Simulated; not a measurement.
# Sm4Tl2, PBE: a self-consistent calculation at fixed positions

Program: an electronic-structure code (development build), plane waves with its own PAW datasets. The cell is strained, with displaced atoms. It was generated, and needn't be a real material.

## Input

Lengths are in Å, energies in eV and positions fractional. Keys for the starting density, mixing and convergence are left out.

```yaml
crystal:
  lattice:
    - [5.40155, 0.069517, -0.01042]
    - [-2.640571, 4.608864, 0.030972]
    - [-0.012982, 0.037061, 6.708617]
  atoms:
    - { symbol: Sm, position: [0.351683, 0.680153, 0.7457], spin: 5.0 }
    - { symbol: Sm, position: [0.681977, 0.375223, 0.241981], spin: 5.0 }
    - { symbol: Tl, position: [0.327766, 0.642019, 0.221246] }
    - { symbol: Tl, position: [0.675519, 0.326706, 0.704092] }
    - { symbol: Sm, position: [0.021174, 0.010039, 0.976002], spin: 5.0 }
    - { symbol: Sm, position: [0.00336, 0.985184, 0.477927], spin: 5.0 }
kpoints:
  mp_grid: { grid: [4, 4, 3], shift: [0.5, 0.0, 0.0] }
magnetization:
  spin_polarized: true
scf:
  occupations: { method: fermi_dirac, width: 0.0125 }
hamiltonian:
  pseudopotentials: { kind: paw }
  xc: pbe
basis:
  ecutwfc: 420
```

## Result

- Free energy: -55867.3376 eV per cell, -9311.2229 eV per atom (its zero depends on the PAW datasets)
- Energy extrapolated to zero smearing: -55867.3291 eV per cell
- Valence electrons: 90
- k-points at the start of the run: 24
- Spin: collinear
- Total spin moment of the cell: about 24.4 μB

Electrons near each atom are the smooth valence density's integral over a sphere (radii in Å: Sm 1.40, Tl 1.40). The spheres may overlap, only waves up to 11 Å⁻¹ are summed, and the values aren't ionic charges. The spin moments are the program's own, from other spheres that don't overlap.

| Atom | Electrons | Spin moment, μB |
|---|---|---|
| Sm 1 | 13.85 | 5.67 |
| Sm 2 | 13.87 | 5.63 |
| Tl 3 | 11.50 | 0.00 |
| Tl 4 | 11.49 | -0.01 |
| Sm 5 | 13.83 | 5.88 |
| Sm 6 | 13.84 | 5.83 |

Long-wave Fourier components of the smooth valence density, as its integral over the cell times exp(-iG·r), in electrons:

| h k l | d, Å | Re | Im |
|---|---|---|---|
| 0 0 1 | 6.708 | -0.90 | -0.11 |
| 1 0 0 | 4.721 | 2.69 | -0.46 |
| 0 1 0 | 4.642 | -0.45 | 1.70 |
| 1 -1 0 | 4.616 | 4.40 | -1.84 |
| 1 0 1 | 3.865 | 3.68 | -5.66 |
| 1 0 -1 | 3.857 | -3.23 | -2.48 |
| 0 1 1 | 3.837 | -2.94 | 5.79 |
| 1 -1 -1 | 3.819 | 5.56 | 5.84 |
| 0 1 -1 | 3.798 | 2.77 | -3.53 |
| 1 -1 1 | 3.787 | -3.96 | 0.46 |
| 0 0 2 | 3.354 | -14.5 | -3.00 |
| 1 0 2 | 2.737 | 30.0 | 6.13 |
| 0 1 2 | 2.733 | 28.6 | 6.90 |
| 1 0 -2 | 2.732 | 26.3 | -9.13 |

This state isn't known to be the ground state. An open f shell has many self-consistent states, and a run often ends in a higher one.
